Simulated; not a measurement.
# Na2Se, r2SCAN: a self-consistent calculation at fixed positions

Program: an electronic-structure code (development build), plane waves with its own PAW datasets. The cell matches entry 9009065 of the Crystallography Open Database, at 1.016 times its volume per atom.

## Input

Lengths are in Å, energies in eV and positions fractional. Keys for the starting density, mixing and convergence are left out.

```yaml
crystal:
  lattice:
    - [0.0, 3.42220638, 3.42220638]
    - [3.42220638, 0.0, 3.42220638]
    - [3.42220638, 3.42220638, 0.0]
  atoms:
    - { symbol: Na, position: [0.25, 0.25, 0.25] }
    - { symbol: Na, position: [0.75, 0.75, 0.75] }
    - { symbol: Se, position: [0.0, 0.0, 0.0] }
kpoints:
  mp_grid: { grid: [5, 5, 5], shift: [0.0, 0.0, 0.0] }
magnetization:
  spin_polarized: false
scf:
  occupations: { method: fermi_dirac }
  lower_state_search: "off"
hamiltonian:
  pseudopotentials: { kind: paw }
  xc: r2scan
basis:
  ecutwfc: 500
```

## Result

- Free energy: -8459.1478 eV per cell, -2819.7159 eV per atom (its zero depends on the PAW datasets)
- Energy extrapolated to zero smearing: -8459.1478 eV per cell
- Valence electrons: 34
- k-points at the start of the run: 10
- Spin: not polarised

Electrons near each atom are the smooth valence density's integral over a sphere (radii in Å: Na 1.40, Se 1.40). The spheres may overlap, only waves up to 11 Å⁻¹ are summed, and the values aren't ionic charges.

| Atom | Electrons |
|---|---|
| Na 1 | 8.23 |
| Na 2 | 8.23 |
| Se 3 | 15.07 |

Long-wave Fourier components of the smooth valence density, as its integral over the cell times exp(-iG·r), in electrons:

| h k l | d, Å | Re | Im |
|---|---|---|---|
| 0 0 1 | 3.952 | 12.8 | 0.00 |
| 0 1 0 | 3.952 | 12.8 | 0.00 |
| 1 0 0 | 3.952 | 12.8 | 0.00 |
| 1 1 1 | 3.952 | 12.8 | 0.00 |
| 0 1 1 | 3.422 | -2.09 | 0.00 |
| 1 0 1 | 3.422 | -2.09 | 0.00 |
| 1 1 0 | 3.422 | -2.09 | 0.00 |
| 0 1 -1 | 2.420 | 21.3 | 0.00 |
| 1 0 -1 | 2.420 | 21.3 | 0.00 |
| 1 1 2 | 2.420 | 21.3 | 0.00 |
| 1 2 1 | 2.420 | 21.3 | 0.00 |
| 1 -1 0 | 2.420 | 21.3 | 0.00 |
| 2 1 1 | 2.420 | 21.3 | 0.00 |
| 0 1 2 | 2.064 | 7.91 | 0.00 |

This state isn't known to be the ground state.
